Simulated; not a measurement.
# Br2O2Sc2, PBE with spin-orbit coupling: a self-consistent calculation at fixed positions

Program: an electronic-structure code (development build), plane waves with its own PAW datasets. The cell matches entry 2206575 of the Crystallography Open Database, at 1.017 times its volume per atom.

## Input

Lengths are in Å, energies in eV and positions fractional. Keys for the starting density, mixing and convergence are left out.

```yaml
crystal:
  lattice:
    - [3.570592, 0.0, 0.0]
    - [0.0, 3.976678, 0.0]
    - [0.0, 0.0, 8.749234]
  atoms:
    - { symbol: Br, position: [0.25, 0.25, 0.16758] }
    - { symbol: Br, position: [0.75, 0.75, 0.83242] }
    - { symbol: O, position: [0.75, 0.75, 0.4679] }
    - { symbol: O, position: [0.25, 0.25, 0.5321] }
    - { symbol: Sc, position: [0.75, 0.25, 0.39341] }
    - { symbol: Sc, position: [0.25, 0.75, 0.60659] }
kpoints:
  mp_grid: { grid: [5, 5, 2], shift: [0.0, 0.0, 0.0] }
magnetization:
  noncollinear: true
  spin_orbit: true
scf:
  occupations: { method: methfessel_paxton, width: 0.0359 }
hamiltonian:
  pseudopotentials: { kind: paw_fr }
  xc: pbe
basis:
  ecutwfc: 420
```

## Result

- Free energy: -10985.4221 eV per cell, -1830.9037 eV per atom (its zero depends on the PAW datasets)
- Energy extrapolated to zero smearing: -10985.4221 eV per cell
- Valence electrons: 48
- k-points at the start of the run: 18
- Spin: spinor wavefunctions, with every site's spin moment under 0.01 μB

Electrons near each atom are the smooth valence density's integral over a sphere (radii in Å: Br 1.40, O 0.95, Sc 1.40). The spheres may overlap, only waves up to 11 Å⁻¹ are summed, and the values aren't ionic charges.

| Atom | Electrons |
|---|---|
| Br 1 | 6.12 |
| Br 2 | 6.12 |
| O 3 | 5.74 |
| O 4 | 5.74 |
| Sc 5 | 9.83 |
| Sc 6 | 9.83 |

Long-wave Fourier components of the smooth valence density, as the integral over the cell of the density times exp(-iG·r), in electrons:

| h k l | d, Å | Re | Im |
|---|---|---|---|
| 0 0 1 | 8.749 | -20.8 | 0.00 |
| 0 0 2 | 4.375 | 8.69 | 0.00 |
| 0 1 1 | 3.620 | -13.6 | 0.00 |
| 0 1 -1 | 3.620 | 13.6 | 0.00 |
| 1 0 1 | 3.306 | 4.32 | 0.00 |
| 1 0 -1 | 3.306 | -4.32 | 0.00 |
| 0 1 2 | 2.943 | 3.89 | 0.00 |
| 0 1 -2 | 2.943 | -3.89 | 0.00 |
| 0 0 3 | 2.916 | -7.65 | 0.00 |
| 1 0 2 | 2.766 | -18.9 | 0.00 |
| 1 0 -2 | 2.766 | 18.9 | 0.00 |
| 1 1 0 | 2.657 | -1.46 | 0.00 |
| 1 -1 0 | 2.657 | 1.46 | 0.00 |
| 1 1 1 | 2.542 | -2.51 | 0.00 |

This state isn't known to be the ground state.
